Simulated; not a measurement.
# SmNi2Si2, PBE +U: a self-consistent calculation at fixed positions

Program: an electronic-structure code (development build), plane waves with its own PAW datasets. The cell is strained, with displaced atoms. It was generated, and needn't be a real material.

## Input

Lengths are in Å, energies in eV and positions fractional. Keys for the starting density, mixing and convergence are left out.

```yaml
crystal:
  lattice:
    - [0.05805, 4.037204, -0.003036]
    - [3.935707, 0.05805, -0.045811]
    - [2.051761, 2.051265, -4.719868]
  atoms:
    - { symbol: Sm, position: [0.004906, 0.996653, 0.99493] }
    - { symbol: Ni, position: [0.746687, 0.245531, 0.511506] }
    - { symbol: Ni, position: [0.244752, 0.731504, 0.509883] }
    - { symbol: Si, position: [0.369544, 0.374399, 0.252266] }
    - { symbol: Si, position: [0.617856, 0.639332, 0.736667] }
kpoints:
  mp_grid: { grid: [5, 5, 4], shift: [0.5, 0.5, 0.5] }
magnetization:
  spin_polarized: true
scf:
  occupations: { method: fermi_dirac }
hamiltonian:
  pseudopotentials: { kind: paw }
  xc: pbe
  hubbard:
    projectors: all-electron-ortho-atomic
    sites:
      - { species: Ni, l: d, u_eff: 3.22 }
      - { species: Sm, l: f, u_eff: 2.64 }
basis:
  ecutwfc: 420
```

## Result

- Free energy: -21195.3938 eV per cell, -4239.0788 eV per atom (its zero depends on the PAW datasets)
- Energy extrapolated to zero smearing: -21195.3262 eV per cell
- Valence electrons: 60
- k-points at the start of the run: 50
- Spin: collinear
- Total spin moment of the cell: about 5.7 μB

Electrons near each atom are the smooth valence density's integral over a sphere (radii in Å: Sm 1.40, Ni 1.38, Si 1.40). The spheres may overlap, only waves up to 11 Å⁻¹ are summed, and the values aren't ionic charges. The spin moments are the program's own, from other spheres that don't overlap.

| Atom | Electrons | Spin moment, μB |
|---|---|---|
| Sm 1 | 13.79 | 5.36 |
| Ni 2 | 18.11 | 0.05 |
| Ni 3 | 18.10 | 0.05 |
| Si 4 | 3.66 | 0.00 |
| Si 5 | 3.88 | 0.00 |

Long-wave Fourier components of the smooth valence density, as its integral over the cell times exp(-iG·r), in electrons:

| h k l | d, Å | Re | Im |
|---|---|---|---|
| 0 0 1 | 4.694 | -20.0 | 2.53 |
| 1 0 1 | 3.709 | 7.73 | -0.16 |
| 1 0 0 | 3.707 | 8.07 | -0.42 |
| 0 1 1 | 3.659 | 9.33 | 0.57 |
| 0 1 0 | 3.598 | 6.63 | 0.23 |
| 1 1 1 | 2.859 | -16.6 | -0.61 |
| 1 -1 0 | 2.777 | -16.6 | 0.94 |
| 0 1 2 | 2.477 | 6.41 | 0.69 |
| 1 0 2 | 2.474 | 8.19 | 0.28 |
| 1 0 -1 | 2.472 | 7.71 | -0.42 |
| 1 1 2 | 2.461 | 31.3 | -0.49 |
| 1 1 0 | 2.423 | 30.8 | 2.33 |
| 0 1 -1 | 2.422 | 8.42 | 0.00 |
| 1 -1 -1 | 2.407 | 30.8 | -0.05 |

This state isn't known to be the ground state. An open f shell has many self-consistent states, and a run often ends in a higher one.
